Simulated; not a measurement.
# Ni2Ag4O4, r2SCAN +U: a self-consistent calculation at fixed positions

Program: an electronic-structure code (development build), plane waves with its own PAW datasets. The cell matches entry 1509683 of the Crystallography Open Database, at 1.040 times its volume per atom.

## Input

Lengths are in Å, energies in eV and positions fractional. Keys for the starting density, mixing and convergence are left out.

```yaml
crystal:
  lattice:
    - [2.9578622, 1.70772391, 16.23228328]
    - [-1.4789311, 0.85386196, 8.11614164]
    - [0.0, -1.70772391, 8.11614164]
  atoms:
    - { symbol: Ni, position: [0.0, 0.0, 0.0], spin: 2.0 }
    - { symbol: Ni, position: [0.5, 0.0, 0.0], spin: -2.0 }
    - { symbol: Ag, position: [0.106975, 0.21395, 0.21395] }
    - { symbol: Ag, position: [0.606975, 0.21395, 0.21395] }
    - { symbol: Ag, position: [0.393025, 0.78605, 0.78605] }
    - { symbol: Ag, position: [0.893025, 0.78605, 0.78605] }
    - { symbol: O, position: [0.187945, 0.37589, 0.37589] }
    - { symbol: O, position: [0.687945, 0.37589, 0.37589] }
    - { symbol: O, position: [0.312055, 0.62411, 0.62411] }
    - { symbol: O, position: [0.812055, 0.62411, 0.62411] }
kpoints:
  mp_grid: { grid: [4, 7, 7], shift: [0.5, 0.5, 0.5] }
magnetization:
  spin_polarized: true
scf:
  occupations: { method: methfessel_paxton, width: 0.198 }
hamiltonian:
  pseudopotentials: { kind: paw }
  xc: r2scan
  hubbard:
    projectors: all-electron-ortho-atomic
    sites:
      - { species: Ni, l: d, u_eff: 4.74 }
      - { species: O, l: p, u_eff: 6.9 }
basis:
  ecutwfc: 500
```

## Result

- Free energy: -44364.3252 eV per cell, -4436.4325 eV per atom (its zero depends on the PAW datasets)
- Energy extrapolated to zero smearing: -44364.3251 eV per cell
- Valence electrons: 136
- k-points at the start of the run: 98 (the crystal's symmetry wasn't imposed)
- Spin: collinear
- Total spin moment of the cell: about -1.8 μB

Electrons near each atom are the smooth valence density's integral over a sphere (radii in Å: Ni 1.38, Ag 1.40, O 0.95). The spheres may overlap, only waves up to 11 Å⁻¹ are summed, and the values aren't ionic charges. The spin moments are the program's own, from other spheres that don't overlap.

| Atom | Electrons | Spin moment, μB |
|---|---|---|
| Ni 1 | 17.94 | 1.65 |
| Ni 2 | 18.01 | -1.81 |
| Ag 3 | 17.99 | -0.01 |
| Ag 4 | 17.98 | -0.03 |
| Ag 5 | 17.98 | -0.03 |
| Ag 6 | 17.99 | -0.01 |
| O 7 | 5.80 | -0.05 |
| O 8 | 5.62 | -0.71 |
| O 9 | 5.62 | -0.71 |
| O 10 | 5.80 | -0.05 |

Long-wave Fourier components of the smooth valence density, as its integral over the cell times exp(-iG·r), in electrons:

| h k l | d, Å | Re | Im |
|---|---|---|---|
| 2 1 1 | 8.116 | 5.60 | 0.00 |
| 1 0 0 | 5.095 | 0.13 | 0.00 |
| 1 1 1 | 4.534 | 0.33 | 0.00 |
| 3 1 1 | 4.125 | -0.17 | 0.00 |
| 4 2 2 | 4.058 | 17.1 | 0.00 |
| 3 2 2 | 3.350 | 0.25 | 0.00 |
| 5 2 2 | 3.024 | -0.49 | 0.00 |
| 1 1 0 | 2.910 | -0.43 | 0.00 |
| 1 0 1 | 2.910 | -0.43 | 0.00 |
| 6 3 3 | 2.705 | 54.3 | 0.00 |
| 3 2 1 | 2.595 | -0.12 | 0.00 |
| 3 1 2 | 2.595 | -0.12 | 0.00 |
| 0 0 1 | 2.547 | 23.3 | 0.00 |
| 0 1 0 | 2.547 | 23.3 | 0.00 |

This state isn't known to be the ground state.
